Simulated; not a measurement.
# NbSi15C16, r2SCAN +U: a self-consistent calculation at fixed positions

Program: an electronic-structure code (development build), plane waves with its own PAW datasets. The cell is a crystal's, with a point defect. It was generated, and needn't be a real material.

## Input

Lengths are in Å, energies in eV and positions fractional. Keys for the starting density, mixing and convergence are left out.

```yaml
crystal:
  lattice:
    - [6.18737109, 0.0, 0.0]
    - [-3.09368554, 5.35842054, 0.0]
    - [0.0, 0.0, 9.99260431]
  atoms:
    - { symbol: Nb, position: [0.166666667, 0.833333333, 0.0], spin: 2.0 }
    - { symbol: Si, position: [0.166666667, 0.833333333, 0.5] }
    - { symbol: Si, position: [0.166666667, 0.333333333, 0.0] }
    - { symbol: Si, position: [0.166666667, 0.333333333, 0.5] }
    - { symbol: Si, position: [0.666666667, 0.833333333, 0.0] }
    - { symbol: Si, position: [0.666666667, 0.833333333, 0.5] }
    - { symbol: Si, position: [0.666666667, 0.333333333, 0.0] }
    - { symbol: Si, position: [0.666666667, 0.333333333, 0.5] }
    - { symbol: Si, position: [0.333333333, 0.666666667, 0.25] }
    - { symbol: Si, position: [0.333333333, 0.666666667, 0.75] }
    - { symbol: Si, position: [0.333333333, 0.166666667, 0.25] }
    - { symbol: Si, position: [0.333333333, 0.166666667, 0.75] }
    - { symbol: Si, position: [0.833333333, 0.666666667, 0.25] }
    - { symbol: Si, position: [0.833333333, 0.666666667, 0.75] }
    - { symbol: Si, position: [0.833333333, 0.166666667, 0.25] }
    - { symbol: Si, position: [0.833333333, 0.166666667, 0.75] }
    - { symbol: C, position: [0.166666667, 0.833333333, 0.18850103] }
    - { symbol: C, position: [0.166666667, 0.833333333, 0.6895] }
    - { symbol: C, position: [0.166666667, 0.333333333, 0.1895] }
    - { symbol: C, position: [0.166666667, 0.333333333, 0.6895] }
    - { symbol: C, position: [0.666666667, 0.833333333, 0.1895] }
    - { symbol: C, position: [0.666666667, 0.833333333, 0.6895] }
    - { symbol: C, position: [0.666666667, 0.333333333, 0.1895] }
    - { symbol: C, position: [0.666666667, 0.333333333, 0.6895] }
    - { symbol: C, position: [0.333333333, 0.666666667, 0.4395] }
    - { symbol: C, position: [0.332451041, 0.667548959, 0.939820272] }
    - { symbol: C, position: [0.333333333, 0.166666667, 0.4395] }
    - { symbol: C, position: [0.332451041, 0.164902082, 0.939820272] }
    - { symbol: C, position: [0.833333333, 0.666666667, 0.4395] }
    - { symbol: C, position: [0.835097918, 0.667548959, 0.939820272] }
    - { symbol: C, position: [0.833333333, 0.166666667, 0.4395] }
    - { symbol: C, position: [0.833333333, 0.166666667, 0.9395] }
kpoints:
  mp_grid: { grid: [4, 4, 2], shift: [0.0, 0.0, 0.0] }
magnetization:
  spin_polarized: true
scf:
  occupations: { method: fermi_dirac }
hamiltonian:
  pseudopotentials: { kind: paw }
  xc: r2scan
  hubbard:
    projectors: all-electron-ortho-atomic
    sites: [{ species: Nb, l: d, u_eff: 6.4 }]
basis:
  ecutwfc: 500
total_charge: -1
```

## Result

- Free energy: -18160.8777 eV per cell, -567.5274 eV per atom (its zero depends on the PAW datasets)
- Energy extrapolated to zero smearing: -18160.8706 eV per cell
- Valence electrons: 138
- k-points at the start of the run: 8
- Spin: collinear
- Total spin moment of the cell: about 2.0 μB

Electrons near each atom are the smooth valence density's integral over a sphere (radii in Å: Nb 1.40, Si 1.40, C 1.06). The spheres may overlap, only waves up to 11 Å⁻¹ are summed, and the values aren't ionic charges. The spin moments are the program's own, from other spheres that don't overlap.

| Atom | Electrons | Spin moment, μB |
|---|---|---|
| Nb 1 | 13.05 | 0.61 |
| Si 2 | 4.54 | 0.00 |
| Si 3 | 4.56 | 0.02 |
| Si 4 | 4.55 | 0.00 |
| Si 5 | 4.56 | 0.02 |
| Si 6 | 4.55 | 0.00 |
| Si 7 | 4.56 | 0.02 |
| Si 8 | 4.55 | 0.00 |
| Si 9 | 4.56 | 0.01 |
| Si 10 | 4.55 | 0.01 |
| Si 11 | 4.56 | 0.01 |
| Si 12 | 4.55 | 0.01 |
| Si 13 | 4.56 | 0.01 |
| Si 14 | 4.55 | 0.01 |
| Si 15 | 4.54 | 0.00 |
| Si 16 | 4.54 | 0.00 |
| C 17 | 4.44 | -0.02 |
| C 18 | 4.31 | 0.00 |
| C 19 | 4.31 | 0.00 |
| C 20 | 4.31 | 0.00 |
| C 21 | 4.31 | 0.00 |
| C 22 | 4.31 | 0.00 |
| C 23 | 4.31 | 0.00 |
| C 24 | 4.31 | 0.00 |
| C 25 | 4.31 | 0.00 |
| C 26 | 4.45 | -0.02 |
| C 27 | 4.31 | 0.00 |
| C 28 | 4.45 | -0.02 |
| C 29 | 4.31 | 0.00 |
| C 30 | 4.45 | -0.02 |
| C 31 | 4.31 | 0.00 |
| C 32 | 4.31 | 0.00 |

Eigenvalues of the Hubbard occupation matrices (spin up; spin down):

- Nb 1 4d: 0.39 0.40 0.40 0.85 0.85; 0.11 0.11 0.36 0.36 0.36

Long-wave Fourier components of the smooth valence density, as its integral over the cell times exp(-iG·r), in electrons:

| h k l | d, Å | Re | Im |
|---|---|---|---|
| 0 0 1 | 9.993 | 8.76 | -0.02 |
| 0 1 0 | 5.358 | 3.93 | 6.88 |
| 1 0 0 | 5.358 | 3.93 | -6.88 |
| 1 -1 0 | 5.358 | -3.93 | -6.88 |
| 0 0 2 | 4.996 | 7.78 | 0.06 |
| 0 1 1 | 4.722 | 3.80 | 6.58 |
| 0 1 -1 | 4.722 | 3.75 | 6.64 |
| 1 0 1 | 4.722 | 3.75 | -6.64 |
| 1 0 -1 | 4.722 | 3.80 | -6.58 |
| 1 -1 1 | 4.722 | -3.80 | -6.58 |
| 1 -1 -1 | 4.722 | -3.75 | -6.64 |
| 0 1 2 | 3.654 | 3.34 | 5.84 |
| 0 1 -2 | 3.654 | 3.36 | 5.89 |
| 1 0 2 | 3.654 | 3.36 | -5.89 |

This state isn't known to be the ground state.
